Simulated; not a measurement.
# Bi4Sb4S8, a composed functional: a self-consistent calculation at fixed positions

Program: an electronic-structure code (development build), plane waves with its own PAW datasets. The cell is a known structure type with other elements put in, at an estimated volume. It was generated, and needn't be a real material.

## Input

Lengths are in Å, energies in eV and positions fractional. Keys for the starting density, mixing and convergence are left out.

```yaml
crystal:
  lattice:
    - [6.378728, 0.0, 0.0]
    - [0.0, 4.025724, 0.0]
    - [0.0, 0.0, 15.373201]
  atoms:
    - { symbol: Bi, position: [0.7463, 0.75, 0.1721] }
    - { symbol: Bi, position: [0.7537, 0.25, 0.6721] }
    - { symbol: Bi, position: [0.2463, 0.75, 0.3279] }
    - { symbol: Bi, position: [0.2537, 0.25, 0.8279] }
    - { symbol: Sb, position: [0.2245, 0.25, 0.0636] }
    - { symbol: Sb, position: [0.2755, 0.75, 0.5636] }
    - { symbol: Sb, position: [0.7245, 0.25, 0.4364] }
    - { symbol: Sb, position: [0.7755, 0.75, 0.9364] }
    - { symbol: S, position: [0.624, 0.25, 0.096] }
    - { symbol: S, position: [0.876, 0.75, 0.596] }
    - { symbol: S, position: [0.124, 0.25, 0.404] }
    - { symbol: S, position: [0.376, 0.75, 0.904] }
    - { symbol: S, position: [0.131, 0.75, 0.1787] }
    - { symbol: S, position: [0.369, 0.25, 0.6787] }
    - { symbol: S, position: [0.631, 0.75, 0.3213] }
    - { symbol: S, position: [0.869, 0.25, 0.8213] }
kpoints:
  mp_grid: { grid: [3, 5, 2], shift: [0.5, 0.5, 0.5] }
magnetization:
  spin_polarized: false
scf:
  occupations: { method: fermi_dirac }
  lower_state_search: "off"
hamiltonian:
  pseudopotentials: { kind: paw }
  xc: { exchange: { b88: 0.86, slater: 0.14 }, correlation: pbe }
basis:
  ecutwfc: 420
```

## Result

- Free energy: -82578.7120 eV per cell, -5161.1695 eV per atom (its zero depends on the PAW datasets)
- Energy extrapolated to zero smearing: -82578.5040 eV per cell
- Valence electrons: 168
- k-points at the start of the run: 6
- Spin: not polarised

Electrons near each atom are the smooth valence density's integral over a sphere (radii in Å: Bi 1.40, Sb 1.40, S 1.32). The spheres may overlap, only waves up to 11 Å⁻¹ are summed, and the values aren't ionic charges.

| Atom | Electrons |
|---|---|
| Bi 1 | 13.09 |
| Bi 2 | 13.09 |
| Bi 3 | 13.09 |
| Bi 4 | 13.09 |
| Sb 5 | 12.93 |
| Sb 6 | 12.93 |
| Sb 7 | 12.93 |
| Sb 8 | 12.93 |
| S 9 | 5.44 |
| S 10 | 5.44 |
| S 11 | 5.44 |
| S 12 | 5.44 |
| S 13 | 5.48 |
| S 14 | 5.48 |
| S 15 | 5.48 |
| S 16 | 5.48 |

Long-wave Fourier components of the smooth valence density, as its integral over the cell times exp(-iG·r), in electrons:

| h k l | d, Å | Re | Im |
|---|---|---|---|
| 0 0 2 | 7.687 | 2.60 | 0.00 |
| 1 0 1 | 5.892 | 1.32 | 0.00 |
| 1 0 -1 | 5.892 | 1.32 | 0.00 |
| 1 0 2 | 4.909 | 5.63 | 0.00 |
| 1 0 -2 | 4.909 | -5.63 | 0.00 |
| 1 0 3 | 3.995 | -3.88 | 0.00 |
| 1 0 -3 | 3.995 | -3.88 | 0.00 |
| 0 1 1 | 3.894 | 23.3 | 0.00 |
| 0 1 -1 | 3.894 | -23.3 | 0.00 |
| 0 0 4 | 3.843 | -29.7 | 0.00 |
| 1 1 1 | 3.324 | -40.1 | 0.00 |
| 1 1 -1 | 3.324 | -40.1 | 0.00 |
| 1 -1 1 | 3.324 | 40.1 | 0.00 |
| 1 -1 -1 | 3.324 | 40.1 | 0.00 |

This state isn't known to be the ground state.
